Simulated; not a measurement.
# S8Cd2Al4, r2SCAN: a self-consistent calculation at fixed positions

Program: an electronic-structure code (development build), plane waves with its own PAW datasets. The cell is a slab in vacuum. It was generated, and needn't be a real material.

## Input

Lengths are in Å, energies in eV and positions fractional. Keys for the starting density, mixing and convergence are left out.

```yaml
crystal:
  lattice:
    - [5.639776, 0.0, 0.0]
    - [2.869691, 6.074952, 0.0]
    - [0.0, 0.0, 22.466093]
  atoms:
    - { symbol: S, position: [0.219709, 0.041365, 0.154008] }
    - { symbol: S, position: [0.993746, 0.474313, 0.373837] }
    - { symbol: S, position: [0.89759, 0.669307, 0.206374] }
    - { symbol: S, position: [0.682968, 0.109254, 0.431236] }
    - { symbol: S, position: [0.829272, 0.837102, 0.045206] }
    - { symbol: S, position: [0.5976, 0.274438, 0.263965] }
    - { symbol: S, position: [0.537626, 0.451525, 0.095497] }
    - { symbol: S, position: [0.314884, 0.885371, 0.313643] }
    - { symbol: Cd, position: [0.311598, 0.355077, 0.177693] }
    - { symbol: Cd, position: [0.091483, 0.79194, 0.405041] }
    - { symbol: Al, position: [0.241912, 0.524065, 0.011767] }
    - { symbol: Al, position: [0.027249, 0.964012, 0.235638] }
    - { symbol: Al, position: [0.924693, 0.13467, 0.068143] }
    - { symbol: Al, position: [0.686504, 0.587896, 0.290945] }
kpoints:
  mp_grid: { grid: [4, 3, 1], shift: [0.5, 0.0, 0.0] }
magnetization:
  spin_polarized: false
scf:
  occupations: { method: fermi_dirac }
  lower_state_search: "off"
hamiltonian:
  pseudopotentials: { kind: paw }
  xc: r2scan
basis:
  ecutwfc: 500
```

## Result

- Free energy: -25949.6161 eV per cell, -1853.5440 eV per atom (its zero depends on the PAW datasets)
- Energy extrapolated to zero smearing: -25949.4422 eV per cell
- Valence electrons: 100
- k-points at the start of the run: 6
- Spin: not polarised

Electrons near each atom are the smooth valence density's integral over a sphere (radii in Å: S 1.32, Cd 1.40, Al 1.40). The spheres may overlap, only waves up to 11 Å⁻¹ are summed, and the values aren't ionic charges.

| Atom | Electrons |
|---|---|
| S 1 | 5.40 |
| S 2 | 5.14 |
| S 3 | 5.34 |
| S 4 | 4.96 |
| S 5 | 5.21 |
| S 6 | 5.33 |
| S 7 | 5.33 |
| S 8 | 5.41 |
| Cd 9 | 18.88 |
| Cd 10 | 18.64 |
| Al 11 | 1.69 |
| Al 12 | 2.05 |
| Al 13 | 1.85 |
| Al 14 | 2.06 |

Long-wave Fourier components of the smooth valence density, as its integral over the cell times exp(-iG·r), in electrons:

| h k l | d, Å | Re | Im |
|---|---|---|---|
| 0 0 1 | 22.466 | 0.45 | -69.7 |
| 0 0 2 | 11.233 | -11.3 | -0.38 |
| 0 0 3 | 7.489 | -8.44 | -21.6 |
| 0 1 0 | 6.075 | -4.46 | 3.54 |
| 0 1 1 | 5.864 | -11.9 | -9.21 |
| 0 1 -1 | 5.864 | -6.98 | -21.4 |
| 0 0 4 | 5.617 | -17.3 | 23.8 |
| 0 1 2 | 5.344 | -15.3 | 24.4 |
| 0 1 -2 | 5.344 | 32.3 | 1.77 |
| 1 1 0 | 5.131 | 5.73 | 29.9 |
| 1 0 0 | 5.099 | 9.60 | -18.3 |
| 1 1 1 | 5.003 | 6.84 | -2.00 |
| 1 1 -1 | 5.003 | -29.0 | -0.73 |
| 1 0 1 | 4.973 | -30.3 | -3.18 |

This state isn't known to be the ground state.
